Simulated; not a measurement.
# NaMnSe2, r2SCAN: a self-consistent calculation at fixed positions

Program: an electronic-structure code (development build), plane waves with its own PAW datasets. The cell is a known structure type with other elements put in, then strained and with its atoms displaced. It was generated, and needn't be a real material.

## Input

Lengths are in Å, energies in eV and positions fractional. Keys for the starting density, mixing and convergence are left out.

```yaml
crystal:
  lattice:
    - [1.774116, 3.190484, 0.010618]
    - [-1.921789, 3.275743, 0.038287]
    - [-0.001177, -2.103975, 6.782225]
  atoms:
    - { symbol: Na, position: [0.495366, 0.483001, 0.425548] }
    - { symbol: Mn, position: [0.951166, 0.007925, 0.993134] }
    - { symbol: Se, position: [0.252554, 0.255224, 0.848709] }
    - { symbol: Se, position: [0.775678, 0.614274, 0.184722] }
kpoints:
  mp_grid: { grid: [6, 6, 3], shift: [0.0, 0.5, 0.0] }
magnetization:
  spin_polarized: false
scf:
  occupations: { method: fermi_dirac }
  lower_state_search: "off"
hamiltonian:
  pseudopotentials: { kind: paw }
  xc: r2scan
basis:
  ecutwfc: 500
```

## Result

- Free energy: -16349.7210 eV per cell, -4087.4303 eV per atom (its zero depends on the PAW datasets)
- Energy extrapolated to zero smearing: -16349.6423 eV per cell
- Valence electrons: 56
- k-points at the start of the run: 54
- Spin: not polarised

Electrons near each atom are the smooth valence density's integral over a sphere (radii in Å: Na 1.40, Mn 1.40, Se 1.40). The spheres may overlap, only waves up to 11 Å⁻¹ are summed, and the values aren't ionic charges.

| Atom | Electrons |
|---|---|
| Na 1 | 8.41 |
| Mn 2 | 14.95 |
| Se 3 | 15.30 |
| Se 4 | 15.33 |

Long-wave Fourier components of the smooth valence density, as its integral over the cell times exp(-iG·r), in electrons:

| h k l | d, Å | Re | Im |
|---|---|---|---|
| 0 0 1 | 6.797 | 20.9 | -4.67 |
| 0 0 2 | 3.399 | 3.24 | 9.12 |
| 0 1 0 | 3.240 | -4.94 | -5.16 |
| 1 1 -1 | 3.183 | 1.22 | 3.14 |
| 1 0 0 | 3.106 | 5.06 | 2.94 |
| 0 1 -1 | 3.097 | -2.47 | -14.4 |
| 1 1 0 | 3.092 | -2.77 | -2.95 |
| 1 0 -1 | 3.009 | -2.14 | -0.38 |
| 0 1 1 | 2.779 | 26.7 | 7.00 |
| 1 1 -2 | 2.711 | 27.9 | 5.24 |
| 1 0 1 | 2.670 | 32.4 | 2.85 |
| 1 1 1 | 2.550 | -10.8 | -3.96 |
| 0 1 -2 | 2.527 | -3.62 | -2.97 |
| 1 0 -2 | 2.497 | -11.7 | 4.79 |

This state isn't known to be the ground state.
